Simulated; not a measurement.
# As2Ni2Tb, r2SCAN: a self-consistent calculation at fixed positions

Program: an electronic-structure code (development build), plane waves with its own PAW datasets. The cell is a crystal's, with a point defect. It was generated, and needn't be a real material.

## Input

Lengths are in Å, energies in eV and positions fractional. Keys for the starting density, mixing and convergence are left out.

```yaml
crystal:
  lattice:
    - [0.027243, 3.925113, -0.076821]
    - [3.929504, 0.027243, -0.035314]
    - [2.021092, 2.069104, -4.82095]
  atoms:
    - { symbol: As, position: [0.793859, 0.201218, 0.513963] }
    - { symbol: Ni, position: [0.171673, 0.673394, 0.504596], spin: 2.0 }
    - { symbol: Tb, position: [0.040624, 0.979385, 0.006603], spin: 6.0 }
    - { symbol: Ni, position: [0.376899, 0.395217, 0.263554], spin: 2.0 }
    - { symbol: As, position: [0.589675, 0.594757, 0.729504] }
kpoints:
  mp_grid: { grid: [5, 5, 4], shift: [0.5, 0.5, 0.5] }
magnetization:
  spin_polarized: true
scf:
  occupations: { method: fermi_dirac }
hamiltonian:
  pseudopotentials: { kind: paw }
  xc: r2scan
basis:
  ecutwfc: 500
```

## Result

- Free energy: -31376.2013 eV per cell, -6275.2403 eV per atom (its zero depends on the PAW datasets)
- Energy extrapolated to zero smearing: -31376.1584 eV per cell
- Valence electrons: 85
- k-points at the start of the run: 50
- Spin: collinear
- Total spin moment of the cell: about 6.0 μB

Electrons near each atom are the smooth valence density's integral over a sphere (radii in Å: As 1.40, Ni 1.38, Tb 1.40). The spheres may overlap, only waves up to 11 Å⁻¹ are summed, and the values aren't ionic charges. The spin moments are the program's own, from other spheres that don't overlap.

| Atom | Electrons | Spin moment, μB |
|---|---|---|
| As 1 | 14.99 | -0.01 |
| Ni 2 | 18.73 | 0.00 |
| Tb 3 | 16.84 | 5.94 |
| Ni 4 | 18.47 | 0.02 |
| As 5 | 15.00 | -0.01 |

Long-wave Fourier components of the smooth valence density, as its integral over the cell times exp(-iG·r), in electrons:

| h k l | d, Å | Re | Im |
|---|---|---|---|
| 0 0 1 | 4.762 | -16.4 | -2.63 |
| 1 0 1 | 3.678 | -12.3 | 0.13 |
| 0 1 1 | 3.655 | 4.10 | 1.20 |
| 0 1 0 | 3.610 | -11.5 | 1.38 |
| 1 0 0 | 3.578 | 2.56 | -9.99 |
| 1 1 1 | 2.795 | 14.5 | -10.0 |
| 1 -1 0 | 2.757 | 11.3 | 2.87 |
| 1 0 2 | 2.516 | 37.0 | -2.13 |
| 0 1 2 | 2.491 | 25.1 | 5.81 |
| 1 1 2 | 2.454 | 16.3 | 1.66 |
| 0 1 -1 | 2.448 | 26.1 | -3.43 |
| 1 0 -1 | 2.422 | 16.2 | -1.27 |
| 1 -1 1 | 2.402 | 26.3 | -13.0 |
| 0 0 2 | 2.381 | 9.50 | -3.08 |

This state isn't known to be the ground state. An open f shell has many self-consistent states, and a run often ends in a higher one.
